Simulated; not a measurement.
# Hf2Cr2O8, r2SCAN: a self-consistent calculation at fixed positions

Program: an electronic-structure code (development build), plane waves with its own PAW datasets. The cell is a known structure type with other elements put in, at an estimated volume. It was generated, and needn't be a real material.

## Input

Lengths are in Å, energies in eV and positions fractional. Keys for the starting density, mixing and convergence are left out.

```yaml
crystal:
  lattice:
    - [0.0, 4.99234033, 0.0]
    - [4.99234033, 0.0, 0.0]
    - [2.49617017, 2.49617017, -5.5673253]
  atoms:
    - { symbol: Hf, position: [0.875, 0.625, 0.75] }
    - { symbol: Hf, position: [0.125, 0.375, 0.25] }
    - { symbol: Cr, position: [0.375, 0.125, 0.75] }
    - { symbol: Cr, position: [0.625, 0.875, 0.25] }
    - { symbol: O, position: [0.1579, 0.2806, 0.9134] }
    - { symbol: O, position: [0.7806, 0.9287, 0.4134] }
    - { symbol: O, position: [0.4287, 0.806, 0.9134] }
    - { symbol: O, position: [0.306, 0.6579, 0.4134] }
    - { symbol: O, position: [0.8421, 0.7194, 0.0866] }
    - { symbol: O, position: [0.2194, 0.0713, 0.5866] }
    - { symbol: O, position: [0.5713, 0.194, 0.0866] }
    - { symbol: O, position: [0.694, 0.3421, 0.5866] }
kpoints:
  mp_grid: { grid: [4, 4, 3], shift: [0.5, 0.5, 0.0] }
magnetization:
  spin_polarized: false
scf:
  occupations: { method: fermi_dirac, width: 0.0403 }
  lower_state_search: "off"
hamiltonian:
  pseudopotentials: { kind: paw }
  xc: r2scan
basis:
  ecutwfc: 500
```

## Result

- Free energy: -42785.9364 eV per cell, -3565.4947 eV per atom (its zero depends on the PAW datasets)
- Energy extrapolated to zero smearing: -42785.9077 eV per cell
- Valence electrons: 128
- k-points at the start of the run: 24
- Spin: not polarised

Electrons near each atom are the smooth valence density's integral over a sphere (radii in Å: Hf 1.40, Cr 1.40, O 0.95). The spheres may overlap, only waves up to 11 Å⁻¹ are summed, and the values aren't ionic charges.

| Atom | Electrons |
|---|---|
| Hf 1 | 23.51 |
| Hf 2 | 23.51 |
| Cr 3 | 17.05 |
| Cr 4 | 17.05 |
| O 5 | 5.82 |
| O 6 | 5.82 |
| O 7 | 5.82 |
| O 8 | 5.82 |
| O 9 | 5.82 |
| O 10 | 5.82 |
| O 11 | 5.82 |
| O 12 | 5.82 |

Long-wave Fourier components of the smooth valence density, as its integral over the cell times exp(-iG·r), in electrons:

| h k l | d, Å | Re | Im |
|---|---|---|---|
| 0 1 0 | 4.555 | -8.30 | 0.00 |
| 0 1 1 | 4.555 | -8.30 | 0.00 |
| 1 0 0 | 4.555 | 8.30 | 0.00 |
| 1 0 1 | 4.555 | -8.30 | 0.00 |
| 1 1 0 | 2.981 | -53.6 | 0.00 |
| 1 1 2 | 2.981 | 53.6 | 0.00 |
| 1 -1 1 | 2.981 | 53.6 | 0.00 |
| 1 -1 -1 | 2.981 | -53.6 | 0.00 |
| 0 1 2 | 2.979 | 3.68 | 0.00 |
| 1 0 2 | 2.979 | -3.68 | 0.00 |
| 0 1 -1 | 2.979 | 3.68 | 0.00 |
| 1 0 -1 | 2.979 | 3.68 | 0.00 |
| 0 0 2 | 2.784 | -34.5 | 0.00 |
| 0 2 1 | 2.496 | 29.1 | 0.00 |

This state isn't known to be the ground state.
